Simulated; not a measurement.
# SnCl2, PBE0: a self-consistent calculation at fixed positions

Program: an electronic-structure code (development build), plane waves with its own PAW datasets. The cell is a known structure type with other elements put in, at an estimated volume. It was generated, and needn't be a real material.

## Input

Lengths are in Å, energies in eV and positions fractional. Keys for the starting density, mixing and convergence are left out.

```yaml
crystal:
  lattice:
    - [0.0, 3.512006, 0.0]
    - [3.644027, -1.756003, 0.0]
    - [-0.124015, 1.756003, -6.193835]
  atoms:
    - { symbol: Sn, position: [0.0, 0.0, 0.0] }
    - { symbol: Cl, position: [0.72883, 0.21879, 0.76113] }
    - { symbol: Cl, position: [0.27117, 0.78121, 0.23887] }
kpoints:
  mp_grid: { grid: [4, 3, 2], shift: [0, 0, 0] }
magnetization:
  spin_polarized: false
scf:
  occupations: { method: fermi_dirac, width: 0.0687 }
hamiltonian:
  pseudopotentials: { kind: paw }
  xc: pbe0
basis:
  ecutwfc: 420
```

## Result

The hybrid ran on the mesh above. Its free energy and density were then corrected to a 6×5×3 mesh, by adding the change that a PBE run showed between the two meshes.

- Free energy: -8188.9908 eV per cell, -2729.6636 eV per atom (its zero depends on the PAW datasets)
- Valence electrons: 28
- k-points at the start of the run: 14
- Spin: not polarised

Electrons near each atom are the smooth valence density's integral over a sphere (radii in Å: Sn 1.40, Cl 1.28). The spheres may overlap, only waves up to 11 Å⁻¹ are summed, and the values aren't ionic charges.

| Atom | Electrons |
|---|---|
| Sn 1 | 12.35 |
| Cl 2 | 6.36 |
| Cl 3 | 6.36 |

Long-wave Fourier components of the smooth valence density, as the integral over the cell of the density times exp(-iG·r), in electrons:

| h k l | d, Å | Re | Im |
|---|---|---|---|
| 0 0 1 | 6.194 | 12.7 | 0.00 |
| 0 1 0 | 3.643 | 11.1 | 0.00 |
| 0 1 -1 | 3.168 | 1.19 | 0.00 |
| 0 1 1 | 3.113 | 15.9 | 0.00 |
| 0 0 2 | 3.097 | 1.12 | 0.00 |
| 1 0 0 | 3.072 | 7.25 | 0.00 |
| 1 -1 1 | 3.072 | 7.25 | 0.00 |
| 1 0 1 | 3.059 | 1.02 | 0.00 |
| 1 -1 0 | 3.059 | 1.02 | 0.00 |
| 1 0 -1 | 2.522 | 12.1 | 0.00 |
| 1 -1 2 | 2.522 | 12.1 | 0.00 |
| 1 0 2 | 2.501 | 6.75 | 0.00 |
| 1 -1 -1 | 2.501 | 6.75 | 0.00 |
| 0 1 -2 | 2.383 | 4.86 | 0.00 |

This state isn't known to be the ground state.
